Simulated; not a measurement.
# Ca2Au4, r2SCAN: a self-consistent calculation at fixed positions

Program: an electronic-structure code (development build), plane waves with its own PAW datasets. The cell is strained, with displaced atoms. It was generated, and needn't be a real material.

## Input

Lengths are in Å, energies in eV and positions fractional. Keys for the starting density, mixing and convergence are left out.

```yaml
crystal:
  lattice:
    - [-2.239625, 3.512121, 3.984269]
    - [4.535841, 0.030474, 0.005514]
    - [2.286562, 3.503199, -3.949617]
  atoms:
    - { symbol: Ca, position: [0.829334, 0.575847, 0.701606] }
    - { symbol: Ca, position: [0.167357, 0.402035, 0.282529] }
    - { symbol: Au, position: [0.215532, 0.161869, 0.920667] }
    - { symbol: Au, position: [0.554857, 0.128466, 0.298666] }
    - { symbol: Au, position: [0.665044, 0.796642, 0.110653] }
    - { symbol: Au, position: [0.413382, 0.901275, 0.739583] }
kpoints:
  mp_grid: { grid: [4, 5, 4], shift: [0.5, 0.0, 0.5] }
magnetization:
  spin_polarized: false
scf:
  occupations: { method: cold, width: 0.1351 }
  lower_state_search: "off"
hamiltonian:
  pseudopotentials: { kind: paw }
  xc: r2scan
basis:
  ecutwfc: 500
```

## Result

- Free energy: -56298.6772 eV per cell, -9383.1129 eV per atom (its zero depends on the PAW datasets)
- Energy extrapolated to zero smearing: -56298.6762 eV per cell
- Valence electrons: 96
- k-points at the start of the run: 40
- Spin: not polarised

Electrons near each atom are the smooth valence density's integral over a sphere (radii in Å: Ca 1.40, Au 1.40). The spheres may overlap, only waves up to 11 Å⁻¹ are summed, and the values aren't ionic charges.

| Atom | Electrons |
|---|---|
| Ca 1 | 8.41 |
| Ca 2 | 8.49 |
| Au 3 | 18.07 |
| Au 4 | 18.21 |
| Au 5 | 18.35 |
| Au 6 | 18.38 |

Long-wave Fourier components of the smooth valence density, as its integral over the cell times exp(-iG·r), in electrons:

| h k l | d, Å | Re | Im |
|---|---|---|---|
| 1 0 0 | 5.283 | -26.0 | -4.71 |
| 0 0 1 | 5.231 | 16.6 | -2.12 |
| 1 0 -1 | 3.970 | -14.7 | -11.0 |
| 0 1 0 | 3.942 | 21.5 | -1.33 |
| 1 -1 -1 | 3.934 | 9.05 | 9.00 |
| 0 1 1 | 3.832 | -1.34 | 4.97 |
| 1 -1 0 | 3.786 | -3.21 | 0.48 |
| 1 0 1 | 3.507 | 14.5 | 2.05 |
| 1 1 0 | 2.767 | -36.0 | -10.9 |
| 1 -1 -2 | 2.747 | 16.3 | 4.63 |
| 2 -1 -1 | 2.744 | -22.6 | -13.2 |
| 0 1 -1 | 2.735 | 14.5 | -0.46 |
| 1 1 1 | 2.642 | 14.6 | -6.70 |
| 2 0 0 | 2.641 | -6.92 | -11.0 |

This state isn't known to be the ground state.
